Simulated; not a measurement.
# O2Pa2Br6, PBE: a self-consistent calculation at fixed positions

Program: an electronic-structure code (development build), plane waves with its own PAW datasets. The cell is strained, with displaced atoms. It was generated, and needn't be a real material.

## Input

Lengths are in Å, energies in eV and positions fractional. Keys for the starting density, mixing and convergence are left out.

```yaml
crystal:
  lattice:
    - [0.057218, 3.975551, 0.079064]
    - [8.632115, -1.862793, -0.125011]
    - [3.924673, -0.119217, -8.594919]
  atoms:
    - { symbol: O, position: [0.744592, 0.490202, 0.594295] }
    - { symbol: O, position: [0.255918, 0.562419, 0.425733] }
    - { symbol: Pa, position: [0.222265, 0.396668, 0.670871] }
    - { symbol: Pa, position: [0.762554, 0.61206, 0.314669] }
    - { symbol: Br, position: [0.274704, 0.657247, 0.7419] }
    - { symbol: Br, position: [0.64852, 0.334479, 0.242772] }
    - { symbol: Br, position: [0.665868, 0.209648, 0.936532] }
    - { symbol: Br, position: [0.39214, 0.765555, 0.059836] }
    - { symbol: Br, position: [0.049242, 0.134513, 0.631898] }
    - { symbol: Br, position: [0.938479, 0.908805, 0.338048] }
kpoints:
  mp_grid: { grid: [5, 3, 2], shift: [0.0, 0.5, 0.0] }
magnetization:
  spin_polarized: false
scf:
  occupations: { method: methfessel_paxton, width: 0.074 }
  lower_state_search: "off"
hamiltonian:
  pseudopotentials: { kind: paw }
  xc: pbe
basis:
  ecutwfc: 420
```

## Result

- Free energy: -45144.2494 eV per cell, -4514.4249 eV per atom (its zero depends on the PAW datasets)
- Energy extrapolated to zero smearing: -45144.2494 eV per cell
- Valence electrons: 80
- k-points at the start of the run: 16
- Spin: not polarised

Electrons near each atom are the smooth valence density's integral over a sphere (radii in Å: O 0.95, Pa 1.40, Br 1.40). The spheres may overlap, only waves up to 11 Å⁻¹ are summed, and the values aren't ionic charges.

| Atom | Electrons |
|---|---|
| O 1 | 5.78 |
| O 2 | 5.82 |
| Pa 3 | 10.03 |
| Pa 4 | 9.74 |
| Br 5 | 6.12 |
| Br 6 | 6.04 |
| Br 7 | 6.05 |
| Br 8 | 6.07 |
| Br 9 | 6.22 |
| Br 10 | 6.07 |

Long-wave Fourier components of the smooth valence density, as its integral over the cell times exp(-iG·r), in electrons:

| h k l | d, Å | Re | Im |
|---|---|---|---|
| 0 0 1 | 8.550 | -15.6 | -0.33 |
| 0 1 0 | 7.837 | -23.0 | 1.01 |
| 0 1 1 | 7.609 | 26.8 | -2.52 |
| 0 1 -1 | 4.843 | 0.99 | 1.36 |
| 0 1 2 | 4.682 | -2.06 | 3.10 |
| 0 2 1 | 4.326 | -16.1 | 2.63 |
| 0 0 2 | 4.275 | -9.13 | -2.71 |
| 0 2 0 | 3.919 | 1.37 | -4.83 |
| 1 0 0 | 3.890 | 0.64 | 0.59 |
| 1 -1 0 | 3.811 | 1.13 | 2.40 |
| 0 2 2 | 3.804 | 7.84 | -2.88 |
| 1 -1 -1 | 3.681 | 0.26 | 2.42 |
| 1 0 1 | 3.632 | 3.48 | 4.26 |
| 1 0 -1 | 3.457 | -20.5 | -0.19 |

This state isn't known to be the ground state.
